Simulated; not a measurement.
# K2NaF6Mo, r2SCAN with spin-orbit coupling: a self-consistent calculation at fixed positions

Program: an electronic-structure code (development build), plane waves with its own PAW datasets. The cell is strained, with displaced atoms. It was generated, and needn't be a real material.

## Input

Lengths are in Å, energies in eV and positions fractional. Keys for the starting density, mixing and convergence are left out.

```yaml
crystal:
  lattice:
    - [-0.004651, 4.439008, 4.578653]
    - [4.180217, 0.160381, 4.41362]
    - [4.286879, 4.380638, 0.053719]
  atoms:
    - { symbol: K, position: [0.261874, 0.285049, 0.284721] }
    - { symbol: K, position: [0.780283, 0.718631, 0.743493] }
    - { symbol: Na, position: [0.493046, 0.473156, 0.525342] }
    - { symbol: F, position: [0.747885, 0.209414, 0.264482] }
    - { symbol: F, position: [0.264125, 0.807694, 0.191458] }
    - { symbol: F, position: [0.202697, 0.723382, 0.764577] }
    - { symbol: F, position: [0.753446, 0.260774, 0.768729] }
    - { symbol: F, position: [0.245602, 0.241098, 0.790906] }
    - { symbol: F, position: [0.779093, 0.774686, 0.185793] }
    - { symbol: Mo, position: [0.99444, 0.000701, 0.992482] }
kpoints:
  mp_grid: { grid: [4, 4, 4], shift: [0.5, 0.0, 0.0] }
magnetization:
  noncollinear: true
  spin_orbit: true
scf:
  occupations: { method: gaussian, width: 0.0311 }
hamiltonian:
  pseudopotentials: { kind: paw_fr }
  xc: r2scan
basis:
  ecutwfc: 500
```

## Result

- Free energy: -14401.3693 eV per cell, -1440.1369 eV per atom (its zero depends on the PAW datasets)
- Energy extrapolated to zero smearing: -14401.3622 eV per cell
- Valence electrons: 83
- k-points at the start of the run: 32
- Spin: spinor wavefunctions, with every site's spin moment under 0.01 μB

Electrons near each atom are the smooth valence density's integral over a sphere (radii in Å: K 1.40, Na 1.40, F 0.96, Mo 1.40). The spheres may overlap, only waves up to 11 Å⁻¹ are summed, and the values aren't ionic charges.

| Atom | Electrons |
|---|---|
| K 1 | 7.80 |
| K 2 | 7.80 |
| Na 3 | 8.53 |
| F 4 | 6.74 |
| F 5 | 6.72 |
| F 6 | 6.73 |
| F 7 | 6.75 |
| F 8 | 6.72 |
| F 9 | 6.74 |
| Mo 10 | 12.69 |

Long-wave Fourier components of the smooth valence density, as the integral over the cell of the density times exp(-iG·r), in electrons:

| h k l | d, Å | Re | Im |
|---|---|---|---|
| 1 0 0 | 5.094 | 6.63 | 0.04 |
| 1 1 1 | 5.091 | 4.75 | -0.90 |
| 0 0 1 | 5.014 | 8.66 | 2.68 |
| 0 1 0 | 4.849 | 3.93 | -1.68 |
| 1 1 0 | 4.464 | 16.3 | 6.58 |
| 1 0 1 | 4.325 | 17.4 | 2.69 |
| 0 1 1 | 4.234 | 17.6 | -0.66 |
| 2 1 1 | 3.187 | 12.2 | 6.32 |
| 1 0 -1 | 3.113 | 14.4 | -2.34 |
| 1 1 2 | 3.064 | 11.8 | -4.36 |
| 1 2 1 | 3.032 | 12.4 | -8.12 |
| 0 1 -1 | 3.031 | 14.9 | 10.6 |
| 1 -1 0 | 2.989 | 13.2 | -3.17 |
| 2 1 0 | 2.723 | -1.56 | 1.20 |

A later search on this cell and these settings reached a state 214 meV per atom lower, so the state above isn't the ground state.
